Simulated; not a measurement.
# Rb8Cd16Au8, a composed functional: a self-consistent calculation at fixed positions

Program: an electronic-structure code (development build), plane waves with its own PAW datasets. The cell is disordered. It was generated, and needn't be a real material.

## Input

Lengths are in Å, energies in eV and positions fractional. Keys for the starting density, mixing and convergence are left out.

```yaml
crystal:
  lattice:
    - [11.233041, 0.177829, 0.554576]
    - [-1.141847, 8.24782, -0.043279]
    - [1.026841, -0.730727, 8.284888]
  atoms:
    - { symbol: Rb, position: [0.861985, 0.218334, 0.473047] }
    - { symbol: Rb, position: [0.086544, 0.469848, 0.656753] }
    - { symbol: Rb, position: [0.802729, 0.839871, 0.985131] }
    - { symbol: Rb, position: [0.542844, 0.319879, 0.665406] }
    - { symbol: Rb, position: [0.017053, 0.732745, 0.387034] }
    - { symbol: Rb, position: [0.297154, 0.981141, 0.053971] }
    - { symbol: Rb, position: [0.792524, 0.385165, 0.880114] }
    - { symbol: Rb, position: [0.462474, 0.613295, 0.030384] }
    - { symbol: Cd, position: [0.178009, 0.385157, 0.110092] }
    - { symbol: Cd, position: [0.080814, 0.846086, 0.873925] }
    - { symbol: Cd, position: [0.960913, 0.001837, 0.688408] }
    - { symbol: Cd, position: [0.245757, 0.855312, 0.60556] }
    - { symbol: Cd, position: [0.277251, 0.160508, 0.741661] }
    - { symbol: Cd, position: [0.743295, 0.172455, 0.165875] }
    - { symbol: Cd, position: [0.701662, 0.010235, 0.731153] }
    - { symbol: Cd, position: [0.366307, 0.315603, 0.235365] }
    - { symbol: Cd, position: [0.468586, 0.902748, 0.726274] }
    - { symbol: Cd, position: [0.561347, 0.940535, 0.196896] }
    - { symbol: Cd, position: [0.126849, 0.127202, 0.414579] }
    - { symbol: Cd, position: [0.260864, 0.582618, 0.350967] }
    - { symbol: Cd, position: [0.361834, 0.56976, 0.65191] }
    - { symbol: Cd, position: [0.753131, 0.829142, 0.448096] }
    - { symbol: Cd, position: [0.81731, 0.483713, 0.262168] }
    - { symbol: Cd, position: [0.559499, 0.152978, 0.980811] }
    - { symbol: Au, position: [0.217553, 0.632004, 0.931082] }
    - { symbol: Au, position: [0.062469, 0.174382, 0.91926] }
    - { symbol: Au, position: [0.023318, 0.000217, 0.162032] }
    - { symbol: Au, position: [0.599636, 0.401196, 0.193306] }
    - { symbol: Au, position: [0.72709, 0.639228, 0.683315] }
    - { symbol: Au, position: [0.989846, 0.595576, 0.038773] }
    - { symbol: Au, position: [0.354339, 0.06319, 0.400579] }
    - { symbol: Au, position: [0.449089, 0.771271, 0.431838] }
kpoints:
  mp_grid: { grid: [2, 3, 3], shift: [0.5, 0.5, 0.0] }
magnetization:
  spin_polarized: false
scf:
  occupations: { method: fermi_dirac }
  lower_state_search: "off"
hamiltonian:
  pseudopotentials: { kind: paw }
  xc: { exchange: { rpw86: 0.81, pbe: 0.19 }, correlation: vwn5 }
basis:
  ecutwfc: 420
```

## Result

- Free energy: -266729.3801 eV per cell, -8335.2931 eV per atom (its zero depends on the PAW datasets)
- Energy extrapolated to zero smearing: -266729.2096 eV per cell
- Valence electrons: 544
- k-points at the start of the run: 9
- Spin: not polarised

Electrons near each atom are the smooth valence density's integral over a sphere (radii in Å: Rb 1.40, Cd 1.40, Au 1.40). The spheres may overlap, only waves up to 11 Å⁻¹ are summed, and the values aren't ionic charges.

| Atom | Electrons |
|---|---|
| Rb 1 | 7.60 |
| Rb 2 | 7.58 |
| Rb 3 | 7.62 |
| Rb 4 | 7.55 |
| Rb 5 | 7.61 |
| Rb 6 | 7.65 |
| Rb 7 | 7.62 |
| Rb 8 | 7.59 |
| Cd 9 | 18.96 |
| Cd 10 | 19.14 |
| Cd 11 | 18.95 |
| Cd 12 | 19.08 |
| Cd 13 | 18.90 |
| Cd 14 | 19.02 |
| Cd 15 | 19.00 |
| Cd 16 | 19.04 |
| Cd 17 | 18.93 |
| Cd 18 | 18.99 |
| Cd 19 | 18.93 |
| Cd 20 | 19.01 |
| Cd 21 | 18.96 |
| Cd 22 | 18.85 |
| Cd 23 | 18.97 |
| Cd 24 | 19.05 |
| Au 25 | 18.13 |
| Au 26 | 18.08 |
| Au 27 | 18.05 |
| Au 28 | 18.06 |
| Au 29 | 17.91 |
| Au 30 | 18.07 |
| Au 31 | 18.04 |
| Au 32 | 18.10 |

Long-wave Fourier components of the smooth valence density, as its integral over the cell times exp(-iG·r), in electrons:

| h k l | d, Å | Re | Im |
|---|---|---|---|
| 1 0 0 | 11.023 | -6.86 | -45.9 |
| 0 1 0 | 8.232 | 52.6 | 7.80 |
| 0 0 1 | 8.225 | 11.7 | -10.9 |
| 1 0 1 | 7.159 | 45.7 | 25.2 |
| 1 -1 0 | 6.956 | -2.90 | 9.39 |
| 1 1 0 | 6.286 | 4.15 | 11.4 |
| 1 0 -1 | 6.142 | 18.3 | 0.76 |
| 0 1 -1 | 6.098 | 24.0 | -86.0 |
| 1 -1 1 | 5.842 | -38.6 | -13.8 |
| 0 1 1 | 5.574 | -63.8 | -0.88 |
| 2 0 0 | 5.512 | -31.6 | -15.8 |
| 1 1 1 | 5.048 | 11.6 | 64.9 |
| 2 0 1 | 4.957 | 50.4 | -65.6 |
| 1 1 -1 | 4.942 | -5.35 | 36.8 |

This state isn't known to be the ground state.
